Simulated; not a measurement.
# HSiGaCa, PBE: a self-consistent calculation at fixed positions

Program: an electronic-structure code (development build), plane waves with its own PAW datasets. The cell is strained, with displaced atoms. It was generated, and needn't be a real material.

## Input

Lengths are in Å, energies in eV and positions fractional. Keys for the starting density, mixing and convergence are left out.

```yaml
crystal:
  lattice:
    - [4.0007, 0.105247, -0.093635]
    - [-1.909203, 3.369288, 0.03363]
    - [-0.109008, -0.017728, 4.718308]
  atoms:
    - { symbol: H, position: [0.675071, 0.338913, 0.925409] }
    - { symbol: Si, position: [0.327222, 0.664002, 0.43319] }
    - { symbol: Ga, position: [0.66161, 0.331744, 0.551331] }
    - { symbol: Ca, position: [0.006559, 0.000992, 0.999213] }
kpoints:
  mp_grid: { grid: [5, 5, 4], shift: [0.5, 0.5, 0.5] }
magnetization:
  spin_polarized: false
scf:
  occupations: { method: fermi_dirac }
  lower_state_search: "off"
hamiltonian:
  pseudopotentials: { kind: paw }
  xc: pbe
basis:
  ecutwfc: 420
```

## Result

- Free energy: -6252.9083 eV per cell, -1563.2271 eV per atom (its zero depends on the PAW datasets)
- Energy extrapolated to zero smearing: -6252.9073 eV per cell
- Valence electrons: 28
- k-points at the start of the run: 50
- Spin: not polarised

Electrons near each atom are the smooth valence density's integral over a sphere (radii in Å: H 0.66, Si 1.40, Ga 1.40, Ca 1.40). The spheres may overlap, only waves up to 11 Å⁻¹ are summed, and the values aren't ionic charges.

| Atom | Electrons |
|---|---|
| H 1 | 0.68 |
| Si 2 | 3.51 |
| Ga 3 | 12.44 |
| Ca 4 | 8.49 |

Long-wave Fourier components of the smooth valence density, as its integral over the cell times exp(-iG·r), in electrons:

| h k l | d, Å | Re | Im |
|---|---|---|---|
| 0 0 1 | 4.714 | -4.35 | 2.88 |
| 1 0 0 | 3.530 | -0.03 | 7.33 |
| 0 1 0 | 3.418 | 0.17 | -7.80 |
| 1 -1 0 | 3.372 | 0.26 | -8.03 |
| 1 0 -1 | 2.887 | 13.1 | -4.64 |
| 1 -1 -1 | 2.791 | 6.33 | 7.13 |
| 0 1 -1 | 2.775 | 6.39 | 7.27 |
| 1 0 1 | 2.768 | 6.71 | -7.39 |
| 0 1 1 | 2.760 | 12.3 | 4.67 |
| 1 -1 1 | 2.697 | 11.9 | 4.59 |
| 0 0 2 | 2.357 | 11.3 | -3.95 |
| 1 1 0 | 2.026 | 11.1 | 0.07 |
| 1 0 -2 | 2.001 | -2.61 | 2.78 |
| 2 -1 0 | 1.997 | 10.9 | 0.06 |

This state isn't known to be the ground state.
